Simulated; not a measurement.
# NbC2, HSE06: a self-consistent calculation at fixed positions

Program: an electronic-structure code (development build), plane waves with its own PAW datasets. The cell is a known structure type with other elements put in, at an estimated volume. It was generated, and needn't be a real material.

## Input

Lengths are in Å, energies in eV and positions fractional. Keys for the starting density, mixing and convergence are left out.

```yaml
crystal:
  lattice:
    - [1.553233, 2.690278, 0.0]
    - [-1.553233, 2.690278, 0.0]
    - [0.0, 0.0, 3.122822]
  atoms:
    - { symbol: Nb, position: [0.0, 0.0, 0.0] }
    - { symbol: C, position: [0.3333, 0.3334, 0.5] }
    - { symbol: C, position: [0.6666, 0.6667, 0.5] }
kpoints:
  mp_grid: { grid: [4, 4, 4], shift: [0, 0, 0] }
magnetization:
  spin_polarized: false
scf:
  occupations: { method: fermi_dirac }
hamiltonian:
  pseudopotentials: { kind: paw }
  xc: hse06
basis:
  ecutwfc: 420
```

## Result

The hybrid ran on the mesh above. Its free energy and density were then corrected to a 7×7×6 mesh, by adding the change that a PBE run showed between the two meshes.

- Free energy: -5052.0732 eV per cell, -1684.0244 eV per atom (its zero depends on the PAW datasets)
- Valence electrons: 21
- k-points at the start of the run: 21
- Spin: not polarised

Electrons near each atom are the smooth valence density's integral over a sphere (radii in Å: Nb 1.40, C 1.06). The spheres may overlap, only waves up to 11 Å⁻¹ are summed, and the values aren't ionic charges.

| Atom | Electrons |
|---|---|
| Nb 1 | 11.77 |
| C 2 | 4.00 |
| C 3 | 4.00 |

Long-wave Fourier components of the smooth valence density, as its integral over the cell times exp(-iG·r), in electrons:

| h k l | d, Å | Re | Im |
|---|---|---|---|
| 0 0 1 | 3.123 | 2.35 | 0.00 |
| 0 1 0 | 2.690 | 3.91 | 0.00 |
| 1 0 0 | 2.690 | 3.91 | 0.00 |
| 1 1 0 | 2.690 | 3.91 | 0.00 |
| 0 1 1 | 2.038 | 5.00 | 0.00 |
| 0 1 -1 | 2.038 | 5.00 | 0.00 |
| 1 0 1 | 2.038 | 5.00 | 0.00 |
| 1 0 -1 | 2.038 | 5.00 | 0.00 |
| 1 1 1 | 2.038 | 5.00 | 0.00 |
| 1 1 -1 | 2.038 | 5.00 | 0.00 |
| 0 0 2 | 1.561 | 2.87 | 0.00 |
| 1 -1 0 | 1.553 | 3.09 | 0.00 |
| 1 2 0 | 1.553 | 3.09 | 0.00 |
| 2 1 0 | 1.553 | 3.09 | 0.00 |

This state isn't known to be the ground state.
